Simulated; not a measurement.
# Bi2Sb2O8, r2SCAN with spin-orbit coupling: a self-consistent calculation at fixed positions

Program: an electronic-structure code (development build), plane waves with its own PAW datasets. The cell matches entry 1558107 of the Crystallography Open Database, at 1.041 times its volume per atom.

## Input

Lengths are in Å, energies in eV and positions fractional. Keys for the starting density, mixing and convergence are left out.

```yaml
crystal:
  lattice:
    - [0.0, 4.94395, 0.0]
    - [5.525054, 0.0, 0.0]
    - [-1.607919, 2.471975, -5.879646]
  atoms:
    - { symbol: Bi, position: [0.7625, 0.75, 0.5] }
    - { symbol: Bi, position: [0.2375, 0.25, 0.5] }
    - { symbol: Sb, position: [0.0, 0.0, 0.0] }
    - { symbol: Sb, position: [0.5, 0.5, 0.0] }
    - { symbol: O, position: [0.996, 0.966, 0.69] }
    - { symbol: O, position: [0.186, 0.534, 0.31] }
    - { symbol: O, position: [0.004, 0.034, 0.31] }
    - { symbol: O, position: [0.814, 0.466, 0.69] }
    - { symbol: O, position: [0.354, 0.178, 0.876] }
    - { symbol: O, position: [0.73, 0.322, 0.124] }
    - { symbol: O, position: [0.646, 0.822, 0.124] }
    - { symbol: O, position: [0.27, 0.678, 0.876] }
kpoints:
  mp_grid: { grid: [4, 4, 3], shift: [0.5, 0.5, 0.5] }
magnetization:
  noncollinear: true
  spin_orbit: true
scf:
  occupations: { method: fermi_dirac }
hamiltonian:
  pseudopotentials: { kind: paw_fr }
  xc: r2scan
basis:
  ecutwfc: 500
```

## Result

- Free energy: -42276.1355 eV per cell, -3523.0113 eV per atom (its zero depends on the PAW datasets)
- Energy extrapolated to zero smearing: -42276.1355 eV per cell
- Valence electrons: 108
- k-points at the start of the run: 24
- Spin: spinor wavefunctions, with every site's spin moment under 0.01 μB

Electrons near each atom are the smooth valence density's integral over a sphere (radii in Å: Bi 1.40, Sb 1.40, O 0.95). The spheres may overlap, only waves up to 11 Å⁻¹ are summed, and the values aren't ionic charges.

| Atom | Electrons |
|---|---|
| Bi 1 | 12.71 |
| Bi 2 | 12.71 |
| Sb 3 | 13.67 |
| Sb 4 | 13.67 |
| O 5 | 5.76 |
| O 6 | 5.76 |
| O 7 | 5.76 |
| O 8 | 5.76 |
| O 9 | 5.76 |
| O 10 | 5.76 |
| O 11 | 5.76 |
| O 12 | 5.76 |

Long-wave Fourier components of the smooth valence density, as its integral over the cell times exp(-iG·r), in electrons:

| h k l | d, Å | Re | Im |
|---|---|---|---|
| 0 0 1 | 5.880 | 8.35 | 0.00 |
| 1 0 0 | 4.558 | 8.63 | 0.00 |
| 1 0 1 | 4.558 | -8.63 | 0.00 |
| 1 1 0 | 3.653 | 8.76 | 0.00 |
| 1 -1 1 | 3.653 | 8.76 | 0.00 |
| 1 -1 0 | 3.301 | 35.7 | 0.00 |
| 1 1 1 | 3.301 | 35.7 | 0.00 |
| 1 0 -1 | 3.071 | -14.0 | 0.00 |
| 1 0 2 | 3.071 | 14.0 | 0.00 |
| 0 0 2 | 2.940 | 19.6 | 0.00 |
| 1 1 -1 | 2.937 | 26.5 | 0.00 |
| 1 -1 2 | 2.937 | 26.5 | 0.00 |
| 0 2 -1 | 2.711 | 14.2 | 0.00 |
| 0 2 0 | 2.665 | 6.76 | 0.00 |

This state isn't known to be the ground state.
